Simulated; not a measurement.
# Lu2Cl2O4H4, a composed functional: a self-consistent calculation at fixed positions

Program: an electronic-structure code (development build), plane waves with its own PAW datasets. The cell is strained, with displaced atoms. It was generated, and needn't be a real material.

## Input

Lengths are in Å, energies in eV and positions fractional. Keys for the starting density, mixing and convergence are left out.

```yaml
crystal:
  lattice:
    - [6.151915, 0.002327, -0.002653]
    - [0.001322, 3.496466, 0.001407]
    - [-1.680343, 0.0019, 6.342851]
  atoms:
    - { symbol: Lu, position: [0.277475, 0.235214, 0.093554] }
    - { symbol: Lu, position: [0.717647, 0.765756, 0.893423] }
    - { symbol: Cl, position: [0.228732, 0.727972, 0.427903] }
    - { symbol: Cl, position: [0.782609, 0.227556, 0.573392] }
    - { symbol: O, position: [0.111766, 0.772427, 0.919425] }
    - { symbol: O, position: [0.885263, 0.22966, 0.107621] }
    - { symbol: H, position: [0.132117, 0.755263, 0.758984] }
    - { symbol: H, position: [0.870859, 0.264796, 0.231607] }
    - { symbol: O, position: [0.547516, 0.719692, 0.16658] }
    - { symbol: O, position: [0.449479, 0.243197, 0.83279] }
    - { symbol: H, position: [0.64518, 0.769512, 0.313376] }
    - { symbol: H, position: [0.354316, 0.268748, 0.699892] }
kpoints:
  mp_grid: { grid: [3, 5, 3], shift: [0.5, 0.5, 0.0] }
magnetization:
  spin_polarized: false
scf:
  occupations: { method: gaussian, width: 0.0168 }
  lower_state_search: "off"
hamiltonian:
  pseudopotentials: { kind: paw }
  xc: { exchange: { pbe: 0.45, rpw86: 0.55 }, correlation: pbe }
basis:
  ecutwfc: 420
```

## Result

- Free energy: -34078.0077 eV per cell, -2839.8340 eV per atom (its zero depends on the PAW datasets)
- Energy extrapolated to zero smearing: -34078.0077 eV per cell
- Valence electrons: 92
- k-points at the start of the run: 23
- Spin: not polarised

Electrons near each atom are the smooth valence density's integral over a sphere (radii in Å: Lu 1.40, Cl 1.28, O 0.95, H 0.66). The spheres may overlap, only waves up to 11 Å⁻¹ are summed, and the values aren't ionic charges.

| Atom | Electrons |
|---|---|
| Lu 1 | 23.01 |
| Lu 2 | 22.88 |
| Cl 3 | 6.25 |
| Cl 4 | 6.26 |
| O 5 | 5.85 |
| O 6 | 6.02 |
| H 7 | 0.77 |
| H 8 | 1.42 |
| O 9 | 5.86 |
| O 10 | 5.96 |
| H 11 | 0.94 |
| H 12 | 1.18 |

Long-wave Fourier components of the smooth valence density, as its integral over the cell times exp(-iG·r), in electrons:

| h k l | d, Å | Re | Im |
|---|---|---|---|
| 0 0 1 | 6.342 | 40.0 | 0.70 |
| 1 0 0 | 5.946 | -8.36 | -0.22 |
| 1 0 -1 | 5.029 | 14.2 | -0.30 |
| 1 0 1 | 3.871 | -23.6 | -2.19 |
| 0 1 0 | 3.497 | 4.15 | -0.16 |
| 0 0 2 | 3.171 | 12.6 | 0.15 |
| 1 0 -2 | 3.154 | 24.9 | -2.30 |
| 0 1 1 | 3.063 | -10.9 | 0.91 |
| 0 1 -1 | 3.061 | 17.6 | -2.04 |
| 1 1 0 | 3.015 | -22.6 | 0.09 |
| 1 -1 0 | 3.013 | 24.6 | 1.48 |
| 2 0 -1 | 3.004 | -21.9 | -0.26 |
| 2 0 0 | 2.973 | -29.9 | -0.26 |
| 1 1 -1 | 2.871 | -18.4 | 1.56 |

This state isn't known to be the ground state.
